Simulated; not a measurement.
# Ga3DyLaAs, r2SCAN: a self-consistent calculation at fixed positions

Program: an electronic-structure code (development build), plane waves with its own PAW datasets. The cell is a stack of two films. It was generated, and needn't be a real material.

## Input

Lengths are in Å, energies in eV and positions fractional. Keys for the starting density, mixing and convergence are left out.

```yaml
crystal:
  lattice:
    - [4.29879, -0.068731, 0.069715]
    - [-0.068731, 4.239054, -0.0754]
    - [0.132367, -0.14316, 8.540143]
  atoms:
    - { symbol: Ga, position: [0.526694, 0.407846, 0.391879] }
    - { symbol: Ga, position: [0.034789, 0.42386, 0.12512] }
    - { symbol: Ga, position: [0.520438, 0.905893, 0.122694] }
    - { symbol: Dy, position: [0.00466, 0.915789, 0.377509] }
    - { symbol: La, position: [0.714099, 0.840693, 0.77004] }
    - { symbol: As, position: [0.217107, 0.324063, 0.77045] }
kpoints:
  mp_grid: { grid: [4, 4, 2], shift: [0.5, 0.0, 0.5] }
magnetization:
  spin_polarized: true
scf:
  occupations: { method: fermi_dirac }
hamiltonian:
  pseudopotentials: { kind: paw }
  xc: r2scan
basis:
  ecutwfc: 500
```

## Result

- Free energy: -33121.1967 eV per cell, -5520.1995 eV per atom (its zero depends on the PAW datasets)
- Energy extrapolated to zero smearing: -33121.0916 eV per cell
- Valence electrons: 85
- k-points at the start of the run: 16
- Spin: collinear
- Total spin moment of the cell: about 4.8 μB

Electrons near each atom are the smooth valence density's integral over a sphere (radii in Å: Ga 1.40, Dy 1.40, La 1.40, As 1.40). The spheres may overlap, only waves up to 11 Å⁻¹ are summed, and the values aren't ionic charges. The spin moments are the program's own, from other spheres that don't overlap.

| Atom | Electrons | Spin moment, μB |
|---|---|---|
| Ga 1 | 11.94 | -0.01 |
| Ga 2 | 11.79 | 0.00 |
| Ga 3 | 11.87 | 0.01 |
| Dy 4 | 17.83 | 4.67 |
| La 5 | 8.18 | 0.01 |
| As 6 | 14.09 | -0.01 |

Long-wave Fourier components of the smooth valence density, as its integral over the cell times exp(-iG·r), in electrons:

| h k l | d, Å | Re | Im |
|---|---|---|---|
| 0 0 1 | 8.533 | -2.37 | -14.5 |
| 1 0 0 | 4.296 | 5.74 | -5.41 |
| 0 0 2 | 4.267 | -15.0 | 9.33 |
| 0 1 0 | 4.236 | 1.66 | -2.66 |
| 1 0 1 | 3.885 | 3.32 | -5.16 |
| 0 1 -1 | 3.846 | -10.9 | 4.27 |
| 1 0 -1 | 3.790 | -8.68 | 0.25 |
| 0 1 1 | 3.744 | 5.09 | -5.92 |
| 1 0 2 | 3.075 | -3.45 | 10.5 |
| 1 -1 0 | 3.064 | 14.4 | 8.23 |
| 0 1 -2 | 3.058 | 0.41 | 1.40 |
| 1 0 -2 | 2.982 | -2.61 | 2.07 |
| 1 1 0 | 2.970 | -10.9 | 7.02 |
| 0 1 2 | 2.956 | 2.17 | 8.13 |

This state isn't known to be the ground state. An open f shell has many self-consistent states, and a run often ends in a higher one.
